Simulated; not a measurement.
# Cu4La4Se4O4, PBE +U: a self-consistent calculation at fixed positions

Program: an electronic-structure code (development build), plane waves with its own PAW datasets. The cell matches entry 1532344 of the Crystallography Open Database, at 1.010 times its volume per atom.

## Input

Lengths are in Å, energies in eV and positions fractional. Keys for the starting density, mixing and convergence are left out.

```yaml
crystal:
  lattice:
    - [4.07999186, 0.0, 0.0]
    - [0.0, 4.07999186, 0.0]
    - [0.0, 0.0, 17.6506857]
  atoms:
    - { symbol: Cu, position: [0.25, 0.75, 0.25] }
    - { symbol: Cu, position: [0.25, 0.75, 0.75] }
    - { symbol: Cu, position: [0.75, 0.25, 0.25] }
    - { symbol: Cu, position: [0.75, 0.25, 0.75] }
    - { symbol: La, position: [0.25, 0.25, 0.0699] }
    - { symbol: La, position: [0.25, 0.25, 0.5699] }
    - { symbol: La, position: [0.75, 0.75, 0.4301] }
    - { symbol: La, position: [0.75, 0.75, 0.9301] }
    - { symbol: Se, position: [0.25, 0.25, 0.3349] }
    - { symbol: Se, position: [0.25, 0.25, 0.8349] }
    - { symbol: Se, position: [0.75, 0.75, 0.1651] }
    - { symbol: Se, position: [0.75, 0.75, 0.6651] }
    - { symbol: O, position: [0.25, 0.75, 0.0] }
    - { symbol: O, position: [0.25, 0.75, 0.5] }
    - { symbol: O, position: [0.75, 0.25, 0.0] }
    - { symbol: O, position: [0.75, 0.25, 0.5] }
kpoints:
  mp_grid: { grid: [5, 5, 1], shift: [0.5, 0.5, 0.5] }
magnetization:
  spin_polarized: true
scf:
  occupations: { method: fermi_dirac }
hamiltonian:
  pseudopotentials: { kind: paw }
  xc: pbe
  hubbard:
    projectors: all-electron-ortho-atomic
    sites: [{ species: Cu, l: d, u_eff: 3.95 }]
basis:
  ecutwfc: 420
```

## Result

- Free energy: -75668.2588 eV per cell, -4729.2662 eV per atom (its zero depends on the PAW datasets)
- Energy extrapolated to zero smearing: -75668.2588 eV per cell
- Valence electrons: 208
- k-points at the start of the run: 6
- Spin: collinear, with every site's spin moment under 0.01 μB

Electrons near each atom are the smooth valence density's integral over a sphere (radii in Å: Cu 1.40, La 1.40, Se 1.40, O 0.95). The spheres may overlap, only waves up to 11 Å⁻¹ are summed, and the values aren't ionic charges.

| Atom | Electrons |
|---|---|
| Cu 1 | 18.51 |
| Cu 2 | 18.51 |
| Cu 3 | 18.51 |
| Cu 4 | 18.51 |
| La 5 | 8.29 |
| La 6 | 8.29 |
| La 7 | 8.29 |
| La 8 | 8.29 |
| Se 9 | 15.17 |
| Se 10 | 15.17 |
| Se 11 | 15.17 |
| Se 12 | 15.17 |
| O 13 | 5.72 |
| O 14 | 5.72 |
| O 15 | 5.72 |
| O 16 | 5.72 |

Long-wave Fourier components of the smooth valence density, as its integral over the cell times exp(-iG·r), in electrons:

| h k l | d, Å | Re | Im |
|---|---|---|---|
| 0 0 2 | 8.825 | -54.9 | 0.00 |
| 0 0 4 | 4.413 | 55.0 | 0.00 |
| 0 1 2 | 3.703 | 26.4 | 0.00 |
| 0 1 -2 | 3.703 | -26.4 | 0.00 |
| 1 0 2 | 3.703 | 26.4 | 0.00 |
| 1 0 -2 | 3.703 | -26.4 | 0.00 |
| 0 1 4 | 2.996 | -52.7 | 0.00 |
| 0 1 -4 | 2.996 | 52.7 | 0.00 |
| 1 0 4 | 2.996 | -52.7 | 0.00 |
| 1 0 -4 | 2.996 | 52.7 | 0.00 |
| 0 0 6 | 2.942 | -10.7 | 0.00 |
| 1 1 0 | 2.885 | 17.7 | 0.00 |
| 1 -1 0 | 2.885 | -17.7 | 0.00 |
| 1 1 2 | 2.742 | -27.9 | 0.00 |

This state isn't known to be the ground state.
